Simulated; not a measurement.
# Ge2Ta6, r2SCAN0: a self-consistent calculation at fixed positions

Program: an electronic-structure code (development build), plane waves with its own PAW datasets. The cell is a known structure type with other elements put in, at an estimated volume. It was generated, and needn't be a real material.

## Input

Lengths are in Å, energies in eV and positions fractional. Keys for the starting density, mixing and convergence are left out.

```yaml
crystal:
  lattice:
    - [5.120438, 0.0, 0.0]
    - [0.0, 5.120438, 0.0]
    - [0.0, 0.0, 5.120438]
  atoms:
    - { symbol: Ge, position: [0.0, 0.0, 0.0] }
    - { symbol: Ge, position: [0.5, 0.5, 0.5] }
    - { symbol: Ta, position: [0.25, 0.0, 0.5] }
    - { symbol: Ta, position: [0.5, 0.75, 0.0] }
    - { symbol: Ta, position: [0.75, 0.0, 0.5] }
    - { symbol: Ta, position: [0.5, 0.25, 0.0] }
    - { symbol: Ta, position: [0.0, 0.5, 0.75] }
    - { symbol: Ta, position: [0.0, 0.5, 0.25] }
kpoints:
  mp_grid: { grid: [2, 2, 2], shift: [0, 0, 0] }
magnetization:
  spin_polarized: false
scf:
  occupations: { method: fermi_dirac }
hamiltonian:
  pseudopotentials: { kind: paw }
  xc: r2scan0
basis:
  ecutwfc: 500
```

## Result

The hybrid ran on the mesh above. Its free energy and density were then corrected to a 4×4×4 mesh, by adding the change that an r2SCAN run showed between the two meshes.

- Free energy: -68245.8134 eV per cell, -8530.7267 eV per atom (its zero depends on the PAW datasets)
- Valence electrons: 106
- k-points at the start of the run: 4
- Spin: not polarised

Electrons near each atom are the smooth valence density's integral over a sphere (radii in Å: Ge 1.40, Ta 1.40). The spheres may overlap, only waves up to 11 Å⁻¹ are summed, and the values aren't ionic charges.

| Atom | Electrons |
|---|---|
| Ge 1 | 13.28 |
| Ge 2 | 13.28 |
| Ta 3 | 11.39 |
| Ta 4 | 11.39 |
| Ta 5 | 11.39 |
| Ta 6 | 11.39 |
| Ta 7 | 11.39 |
| Ta 8 | 11.39 |

Long-wave Fourier components of the smooth valence density, as the integral over the cell of the density times exp(-iG·r), in electrons:

| h k l | d, Å | Re | Im |
|---|---|---|---|
| 0 1 1 | 3.621 | 5.28 | 0.00 |
| 0 1 -1 | 3.621 | 5.28 | 0.00 |
| 1 0 1 | 3.621 | 5.28 | 0.00 |
| 1 0 -1 | 3.621 | 5.28 | 0.00 |
| 1 1 0 | 3.621 | 5.28 | 0.00 |
| 1 -1 0 | 3.621 | 5.28 | 0.00 |
| 0 0 2 | 2.560 | 28.3 | 0.00 |
| 0 2 0 | 2.560 | 28.3 | 0.00 |
| 2 0 0 | 2.560 | 28.3 | 0.00 |
| 0 1 2 | 2.290 | 17.4 | 0.00 |
| 0 1 -2 | 2.290 | 17.4 | 0.00 |
| 0 2 1 | 2.290 | -17.4 | 0.00 |
| 0 2 -1 | 2.290 | -17.4 | 0.00 |
| 1 0 2 | 2.290 | -17.4 | 0.00 |

This state isn't known to be the ground state.
